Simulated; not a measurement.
# GaBaAg2Se4, PBE0: a self-consistent calculation at fixed positions

Program: an electronic-structure code (development build), plane waves with its own PAW datasets. The cell is a known structure type with other elements put in, at an estimated volume. It was generated, and needn't be a real material.

## Input

Lengths are in Å, energies in eV and positions fractional. Keys for the starting density, mixing and convergence are left out.

```yaml
crystal:
  lattice:
    - [-3.577666, 3.681579, 4.183406]
    - [3.577666, -3.681579, 4.183406]
    - [3.577666, 3.681579, -4.183406]
  atoms:
    - { symbol: Ga, position: [0.5, 0.5, 0.0] }
    - { symbol: Ba, position: [0.0, 0.0, 0.0] }
    - { symbol: Ag, position: [0.7092, 0.2092, 0.5] }
    - { symbol: Ag, position: [0.2908, 0.7908, 0.5] }
    - { symbol: Se, position: [0.85125, 0.85325, 0.384] }
    - { symbol: Se, position: [0.46925, 0.46725, 0.616] }
    - { symbol: Se, position: [0.14875, 0.53275, 0.002] }
    - { symbol: Se, position: [0.53075, 0.14675, 0.998] }
kpoints:
  mp_grid: { grid: [2, 2, 2], shift: [0, 0, 0] }
magnetization:
  spin_polarized: false
scf:
  occupations: { method: fermi_dirac }
hamiltonian:
  pseudopotentials: { kind: paw }
  xc: pbe0
basis:
  ecutwfc: 420
```

## Result

The hybrid ran on the mesh above. Its free energy and density were then corrected to a 3×4×4 mesh, by adding the change that a PBE run showed between the two meshes.

- Free energy: -46811.7353 eV per cell, -5851.4669 eV per atom (its zero depends on the PAW datasets)
- Valence electrons: 125
- k-points at the start of the run: 5
- Spin: not polarised

Electrons near each atom are the smooth valence density's integral over a sphere (radii in Å: Ga 1.40, Ba 1.40, Ag 1.40, Se 1.40). The spheres may overlap, only waves up to 11 Å⁻¹ are summed, and the values aren't ionic charges.

| Atom | Electrons |
|---|---|
| Ga 1 | 12.24 |
| Ba 2 | 7.28 |
| Ag 3 | 17.94 |
| Ag 4 | 17.94 |
| Se 5 | 15.05 |
| Se 6 | 15.05 |
| Se 7 | 15.05 |
| Se 8 | 15.05 |

Long-wave Fourier components of the smooth valence density, as its integral over the cell times exp(-iG·r), in electrons:

| h k l | d, Å | Re | Im |
|---|---|---|---|
| 0 1 -1 | 5.527 | -23.9 | 0.00 |
| 1 0 0 | 5.527 | -23.9 | 0.00 |
| 0 1 0 | 5.438 | -6.69 | 0.00 |
| 1 0 -1 | 5.438 | -6.69 | 0.00 |
| 1 -1 0 | 5.131 | -7.89 | 0.00 |
| 0 0 1 | 5.131 | -7.89 | 0.00 |
| 1 1 -1 | 4.183 | -32.8 | 0.00 |
| 1 -1 1 | 3.682 | 7.01 | 0.00 |
| 1 -1 -1 | 3.578 | 5.97 | 0.00 |
| 0 2 -1 | 3.242 | 33.9 | -36.1 |
| 1 1 0 | 3.242 | 33.9 | 36.1 |
| 1 1 -2 | 3.242 | 33.9 | 36.1 |
| 2 0 -1 | 3.242 | 33.9 | -36.1 |
| 1 -2 1 | 3.049 | 6.96 | -23.6 |

This state isn't known to be the ground state.
